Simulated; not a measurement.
# Bi2Cl4Cu2S2, a composed functional +U: a self-consistent calculation at fixed positions

Program: an electronic-structure code (development build), plane waves with its own PAW datasets. The cell is strained, with displaced atoms. It was generated, and needn't be a real material.

## Input

Lengths are in Å, energies in eV and positions fractional. Keys for the starting density, mixing and convergence are left out.

```yaml
crystal:
  lattice:
    - [4.046362, 0.022007, -0.008467]
    - [1.987734, -6.4143, 0.106527]
    - [0.018339, 0.148945, -8.483754]
  atoms:
    - { symbol: Bi, position: [0.284246, 0.440471, 0.740343] }
    - { symbol: Bi, position: [0.72875, 0.571468, 0.227372] }
    - { symbol: Cl, position: [0.354905, 0.280509, 0.424169] }
    - { symbol: Cl, position: [0.646996, 0.71495, 0.963891] }
    - { symbol: Cl, position: [0.643367, 0.708112, 0.564659] }
    - { symbol: Cl, position: [0.340406, 0.305623, 0.051529] }
    - { symbol: Cu, position: [0.027622, 0.00481, 0.505947] }
    - { symbol: Cu, position: [0.022662, 0.969971, 0.996049] }
    - { symbol: S, position: [0.912921, 0.103014, 0.73886] }
    - { symbol: S, position: [0.97048, 0.888613, 0.229508] }
kpoints:
  mp_grid: { grid: [5, 3, 2], shift: [0.5, 0.0, 0.0] }
magnetization:
  spin_polarized: false
scf:
  occupations: { method: fermi_dirac, width: 0.1362 }
  lower_state_search: "off"
hamiltonian:
  pseudopotentials: { kind: paw }
  xc: { exchange: r2scan, correlation: pbesol }
  hubbard:
    projectors: all-electron-ortho-atomic
    sites: [{ species: Cu, l: d, u_eff: 5.46 }]
basis:
  ecutwfc: 500
```

## Result

- Free energy: -44292.0255 eV per cell, -4429.2025 eV per atom (its zero depends on the PAW datasets)
- Energy extrapolated to zero smearing: -44292.0246 eV per cell
- Valence electrons: 108
- k-points at the start of the run: 16
- Spin: not polarised

Electrons near each atom are the smooth valence density's integral over a sphere (radii in Å: Bi 1.40, Cl 1.28, Cu 1.40, S 1.32). The spheres may overlap, only waves up to 11 Å⁻¹ are summed, and the values aren't ionic charges.

| Atom | Electrons |
|---|---|
| Bi 1 | 12.42 |
| Bi 2 | 12.58 |
| Cl 3 | 6.22 |
| Cl 4 | 6.34 |
| Cl 5 | 6.21 |
| Cl 6 | 6.24 |
| Cu 7 | 18.56 |
| Cu 8 | 18.62 |
| S 9 | 5.42 |
| S 10 | 5.48 |

Eigenvalues of the Hubbard occupation matrices (for one spin):

- Cu 7 3d: 0.97 0.99 0.99 1.00 1.00
- Cu 8 3d: 0.97 0.99 0.99 1.00 1.00

Long-wave Fourier components of the smooth valence density, as its integral over the cell times exp(-iG·r), in electrons:

| h k l | d, Å | Re | Im |
|---|---|---|---|
| 0 0 1 | 8.480 | 2.09 | 0.23 |
| 0 1 0 | 6.422 | 14.2 | 3.93 |
| 0 1 -1 | 5.207 | -8.94 | 4.45 |
| 0 1 1 | 5.036 | 5.59 | 6.55 |
| 0 0 2 | 4.240 | 19.6 | -6.56 |
| 1 0 0 | 3.871 | 24.1 | -2.52 |
| 1 1 0 | 3.847 | 21.6 | 0.27 |
| 0 1 -2 | 3.596 | 35.8 | 0.34 |
| 1 0 1 | 3.541 | 12.3 | 2.15 |
| 1 1 -1 | 3.512 | 9.44 | -1.12 |
| 1 0 -1 | 3.503 | -11.5 | 1.90 |
| 1 1 1 | 3.495 | -9.90 | 6.78 |
| 0 1 2 | 3.483 | 41.4 | 5.17 |
| 0 2 0 | 3.211 | 28.3 | 4.20 |

This state isn't known to be the ground state.
